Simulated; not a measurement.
# Lu2Ru4Si4, LDA: a self-consistent calculation at fixed positions

Program: an electronic-structure code (development build), plane waves with its own PAW datasets. The cell is strained, with displaced atoms. It was generated, and needn't be a real material.

## Input

Lengths are in Å, energies in eV and positions fractional. Keys for the starting density, mixing and convergence are left out.

```yaml
crystal:
  lattice:
    - [-2.050961, 2.05492, 4.709795]
    - [4.128627, 0.01296, 0.006033]
    - [2.076881, 6.231098, -4.727537]
  atoms:
    - { symbol: Lu, position: [0.003437, 0.995552, 0.998188] }
    - { symbol: Lu, position: [0.501352, 0.00628, 0.501017] }
    - { symbol: Ru, position: [0.130372, 0.254246, 0.633601] }
    - { symbol: Ru, position: [0.623538, 0.245271, 0.125946] }
    - { symbol: Ru, position: [0.381231, 0.743363, 0.875845] }
    - { symbol: Ru, position: [0.871866, 0.750957, 0.383838] }
    - { symbol: Si, position: [0.423825, 0.265405, 0.861404] }
    - { symbol: Si, position: [0.910503, 0.264495, 0.359769] }
    - { symbol: Si, position: [0.082486, 0.72321, 0.633922] }
    - { symbol: Si, position: [0.582727, 0.736422, 0.131765] }
kpoints:
  mp_grid: { grid: [4, 5, 3], shift: [0.5, 0.5, 0.0] }
magnetization:
  spin_polarized: false
scf:
  occupations: { method: fermi_dirac }
  lower_state_search: "off"
hamiltonian:
  pseudopotentials: { kind: paw }
  xc: lda
basis:
  ecutwfc: 420
```

## Result

- Free energy: -54446.6512 eV per cell, -5444.6651 eV per atom (its zero depends on the PAW datasets)
- Energy extrapolated to zero smearing: -54446.5097 eV per cell
- Valence electrons: 130
- k-points at the start of the run: 30
- Spin: not polarised

Electrons near each atom are the smooth valence density's integral over a sphere (radii in Å: Lu 1.40, Ru 1.40, Si 1.40). The spheres may overlap, only waves up to 11 Å⁻¹ are summed, and the values aren't ionic charges.

| Atom | Electrons |
|---|---|
| Lu 1 | 22.94 |
| Lu 2 | 22.96 |
| Ru 3 | 16.34 |
| Ru 4 | 16.41 |
| Ru 5 | 16.39 |
| Ru 6 | 16.37 |
| Si 7 | 5.69 |
| Si 8 | 5.48 |
| Si 9 | 5.73 |
| Si 10 | 5.61 |

Long-wave Fourier components of the smooth valence density, as its integral over the cell times exp(-iG·r), in electrons:

| h k l | d, Å | Re | Im |
|---|---|---|---|
| 0 0 1 | 7.599 | 0.06 | 1.45 |
| 1 0 0 | 4.999 | -1.07 | 0.07 |
| 1 0 -1 | 4.717 | -19.0 | -1.55 |
| 0 0 2 | 3.799 | 37.7 | 0.14 |
| 1 0 1 | 3.787 | 37.3 | -0.54 |
| 0 1 0 | 3.786 | 37.5 | -0.24 |
| 1 -1 -1 | 3.778 | 37.2 | -0.45 |
| 0 1 1 | 3.636 | 0.10 | -0.16 |
| 1 -1 0 | 3.615 | 0.52 | -0.57 |
| 1 0 -2 | 3.440 | 0.76 | 0.84 |
| 1 -1 -2 | 3.191 | 0.69 | -4.39 |
| 0 1 -1 | 3.187 | 0.18 | 1.01 |
| 0 1 2 | 2.934 | -0.16 | 2.27 |
| 1 -1 1 | 2.915 | -0.23 | 1.80 |

This state isn't known to be the ground state.
